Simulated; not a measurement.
# Rb2F6Ge, a composed functional: a self-consistent calculation at fixed positions

Program: an electronic-structure code (development build), plane waves with its own PAW datasets. The cell matches entry 4124692 of the Crystallography Open Database, at 1.049 times its volume per atom.

## Input

Lengths are in Å, energies in eV and positions fractional. Keys for the starting density, mixing and convergence are left out.

```yaml
crystal:
  lattice:
    - [5.913235, 0.0, 0.0]
    - [-2.956618, 5.121014, 0.0]
    - [0.0, 0.0, 4.866735]
  atoms:
    - { symbol: Rb, position: [0.3333, 0.6667, 0.695] }
    - { symbol: Rb, position: [0.6667, 0.3333, 0.305] }
    - { symbol: F, position: [0.144, 0.856, 0.213] }
    - { symbol: F, position: [0.144, 0.288, 0.213] }
    - { symbol: F, position: [0.712, 0.856, 0.213] }
    - { symbol: F, position: [0.856, 0.144, 0.787] }
    - { symbol: F, position: [0.288, 0.144, 0.787] }
    - { symbol: F, position: [0.856, 0.712, 0.787] }
    - { symbol: Ge, position: [0.0, 0.0, 0.0] }
kpoints:
  mp_grid: { grid: [4, 4, 4], shift: [0.0, 0.0, 0.0] }
magnetization:
  spin_polarized: false
scf:
  occupations: { method: fermi_dirac, width: 0.0213 }
  lower_state_search: "off"
hamiltonian:
  pseudopotentials: { kind: paw }
  xc:
    exchange: { pbe: { weight: 1.0, kappa: 1.054, mu: 0.2128 } }
    correlation: pbe
basis:
  ecutwfc: 420
```

## Result

- Free energy: -15687.2328 eV per cell, -1743.0259 eV per atom (its zero depends on the PAW datasets)
- Energy extrapolated to zero smearing: -15687.2328 eV per cell
- Valence electrons: 74
- k-points at the start of the run: 24
- Spin: not polarised

Electrons near each atom are the smooth valence density's integral over a sphere (radii in Å: Rb 1.40, F 0.96, Ge 1.40). The spheres may overlap, only waves up to 11 Å⁻¹ are summed, and the values aren't ionic charges.

| Atom | Electrons |
|---|---|
| Rb 1 | 7.47 |
| Rb 2 | 7.47 |
| F 3 | 6.76 |
| F 4 | 6.76 |
| F 5 | 6.76 |
| F 6 | 6.76 |
| F 7 | 6.76 |
| F 8 | 6.76 |
| Ge 9 | 15.33 |

Long-wave Fourier components of the smooth valence density, as its integral over the cell times exp(-iG·r), in electrons:

| h k l | d, Å | Re | Im |
|---|---|---|---|
| 1 0 0 | 5.121 | 18.2 | 0.00 |
| 0 1 0 | 5.121 | 18.2 | 0.00 |
| 1 -1 0 | 5.121 | 18.2 | 0.00 |
| 0 0 1 | 4.867 | 16.1 | 0.00 |
| 1 0 1 | 3.528 | 15.8 | 0.00 |
| 1 0 -1 | 3.528 | 13.3 | 0.00 |
| 0 1 1 | 3.528 | 13.3 | 0.00 |
| 0 1 -1 | 3.528 | 15.8 | 0.00 |
| 1 -1 1 | 3.528 | 13.3 | 0.00 |
| 1 -1 -1 | 3.528 | 15.8 | 0.00 |
| 1 1 0 | 2.957 | 8.56 | 0.00 |
| 2 -1 0 | 2.957 | 8.56 | 0.00 |
| 1 -2 0 | 2.957 | 8.56 | 0.00 |
| 2 0 0 | 2.561 | -8.28 | 0.00 |

This state isn't known to be the ground state.
